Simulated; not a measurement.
# Sr2Ni2O4, PBE +U: a self-consistent calculation at fixed positions

Program: an electronic-structure code (development build), plane waves with its own PAW datasets. The cell is strained, with displaced atoms. It was generated, and needn't be a real material.

## Input

Lengths are in Å, energies in eV and positions fractional. Keys for the starting density, mixing and convergence are left out.

```yaml
crystal:
  lattice:
    - [3.556937, -0.013655, -0.005384]
    - [1.809665, -8.291039, -0.031112]
    - [0.005886, -0.013601, -3.828129]
  atoms:
    - { symbol: Sr, position: [0.331655, 0.324689, 0.764366], spin: 0.0 }
    - { symbol: Sr, position: [0.694526, 0.669234, 0.279906], spin: 0.0 }
    - { symbol: Ni, position: [0.075616, 0.878105, 0.697922], spin: 2.0 }
    - { symbol: Ni, position: [0.983382, 0.122732, 0.253891], spin: 2.0 }
    - { symbol: O, position: [0.923962, 0.107708, 0.770265], spin: 0.0 }
    - { symbol: O, position: [0.032619, 0.893139, 0.21072], spin: 0.0 }
    - { symbol: O, position: [0.156377, 0.661422, 0.745716], spin: 0.0 }
    - { symbol: O, position: [0.825967, 0.35243, 0.205416], spin: 0.0 }
kpoints:
  mp_grid: { grid: [5, 2, 5], shift: [0.0, 0.5, 0.0] }
magnetization:
  spin_polarized: true
scf:
  occupations: { method: fermi_dirac }
hamiltonian:
  pseudopotentials: { kind: paw }
  xc: pbe
  hubbard:
    projectors: all-electron-ortho-atomic
    sites:
      - { species: Ni, l: d, u_eff: 1.73 }
      - { species: O, l: p, u_eff: 4.37 }
basis:
  ecutwfc: 420
```

## Result

- Free energy: -21034.5059 eV per cell, -2629.3132 eV per atom (its zero depends on the PAW datasets)
- Energy extrapolated to zero smearing: -21034.5019 eV per cell
- Valence electrons: 80
- k-points at the start of the run: 25
- Spin: collinear
- Total spin moment of the cell: about 0.0 μB

Electrons near each atom are the smooth valence density's integral over a sphere (radii in Å: Sr 1.40, Ni 1.38, O 0.95). The spheres may overlap, only waves up to 11 Å⁻¹ are summed, and the values aren't ionic charges. The spin moments are the program's own, from other spheres that don't overlap.

| Atom | Electrons | Spin moment, μB |
|---|---|---|
| Sr 1 | 8.13 | 0.00 |
| Sr 2 | 8.12 | 0.00 |
| Ni 3 | 18.39 | 0.01 |
| Ni 4 | 18.16 | 0.00 |
| O 5 | 5.76 | 0.00 |
| O 6 | 5.75 | 0.01 |
| O 7 | 5.74 | -0.01 |
| O 8 | 5.71 | -0.01 |

Long-wave Fourier components of the smooth valence density, as its integral over the cell times exp(-iG·r), in electrons:

| h k l | d, Å | Re | Im |
|---|---|---|---|
| 0 1 0 | 8.284 | 19.0 | 0.05 |
| 0 2 0 | 4.142 | -7.67 | 0.06 |
| 0 0 1 | 3.828 | -2.52 | -0.39 |
| 0 1 1 | 3.484 | -14.5 | -5.20 |
| 1 1 0 | 3.483 | 31.7 | -3.04 |
| 1 0 0 | 3.472 | 36.6 | -3.11 |
| 0 1 -1 | 3.466 | 9.27 | -5.13 |
| 1 2 0 | 3.001 | 13.2 | -1.10 |
| 1 -1 0 | 2.980 | 17.7 | -3.54 |
| 0 2 1 | 2.821 | -16.1 | -2.12 |
| 0 2 -1 | 2.802 | 16.3 | -0.15 |
| 0 3 0 | 2.761 | -4.34 | -0.45 |
| 1 1 1 | 2.582 | -23.8 | 1.35 |
| 1 0 1 | 2.574 | 15.8 | -0.32 |

This state isn't known to be the ground state.
